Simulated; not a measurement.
# HgIr2Cl2, PBE: a self-consistent calculation at fixed positions

Program: an electronic-structure code (development build), plane waves with its own PAW datasets. The cell is a known structure type with other elements put in, at an estimated volume. It was generated, and needn't be a real material.

## Input

Lengths are in Å, energies in eV and positions fractional. Keys for the starting density, mixing and convergence are left out.

```yaml
crystal:
  lattice:
    - [4.198736, 4.198736, 0.0]
    - [4.198736, -4.198736, 0.0]
    - [0.0, 0.0, -4.198736]
  atoms:
    - { symbol: Hg, position: [0.0, 0.0, 0.0] }
    - { symbol: Ir, position: [0.25, 0.75, 0.0] }
    - { symbol: Ir, position: [0.75, 0.25, 0.0] }
    - { symbol: Cl, position: [0.25, 0.25, 0.5] }
    - { symbol: Cl, position: [0.75, 0.75, 0.5] }
kpoints:
  mp_grid: { grid: [3, 3, 4], shift: [0.0, 0.0, 0.0] }
magnetization:
  spin_polarized: false
scf:
  occupations: { method: fermi_dirac }
  lower_state_search: "off"
hamiltonian:
  pseudopotentials: { kind: paw }
  xc: pbe
basis:
  ecutwfc: 420
```

## Result

- Free energy: -39828.3415 eV per cell, -7965.6683 eV per atom (its zero depends on the PAW datasets)
- Energy extrapolated to zero smearing: -39828.1140 eV per cell
- Valence electrons: 68
- k-points at the start of the run: 12
- Spin: not polarised

Electrons near each atom are the smooth valence density's integral over a sphere (radii in Å: Hg 1.40, Ir 1.40, Cl 1.28). The spheres may overlap, only waves up to 11 Å⁻¹ are summed, and the values aren't ionic charges.

| Atom | Electrons |
|---|---|
| Hg 1 | 19.71 |
| Ir 2 | 15.91 |
| Ir 3 | 15.91 |
| Cl 4 | 6.04 |
| Cl 5 | 6.04 |

Long-wave Fourier components of the smooth valence density, as its integral over the cell times exp(-iG·r), in electrons:

| h k l | d, Å | Re | Im |
|---|---|---|---|
| 0 1 0 | 5.938 | 17.5 | 0.00 |
| 1 0 0 | 5.938 | 17.5 | 0.00 |
| 0 0 1 | 4.199 | 30.6 | 0.00 |
| 1 1 0 | 4.199 | 30.6 | 0.00 |
| 1 -1 0 | 4.199 | -0.14 | 0.00 |
| 0 1 1 | 3.428 | 13.9 | 0.00 |
| 0 1 -1 | 3.428 | 13.9 | 0.00 |
| 1 0 1 | 3.428 | 13.9 | 0.00 |
| 1 0 -1 | 3.428 | 13.9 | 0.00 |
| 0 2 0 | 2.969 | -14.2 | 0.00 |
| 1 1 1 | 2.969 | 38.8 | 0.00 |
| 1 1 -1 | 2.969 | 38.8 | 0.00 |
| 1 -1 1 | 2.969 | -14.2 | 0.00 |
| 1 -1 -1 | 2.969 | -14.2 | 0.00 |

This state isn't known to be the ground state.
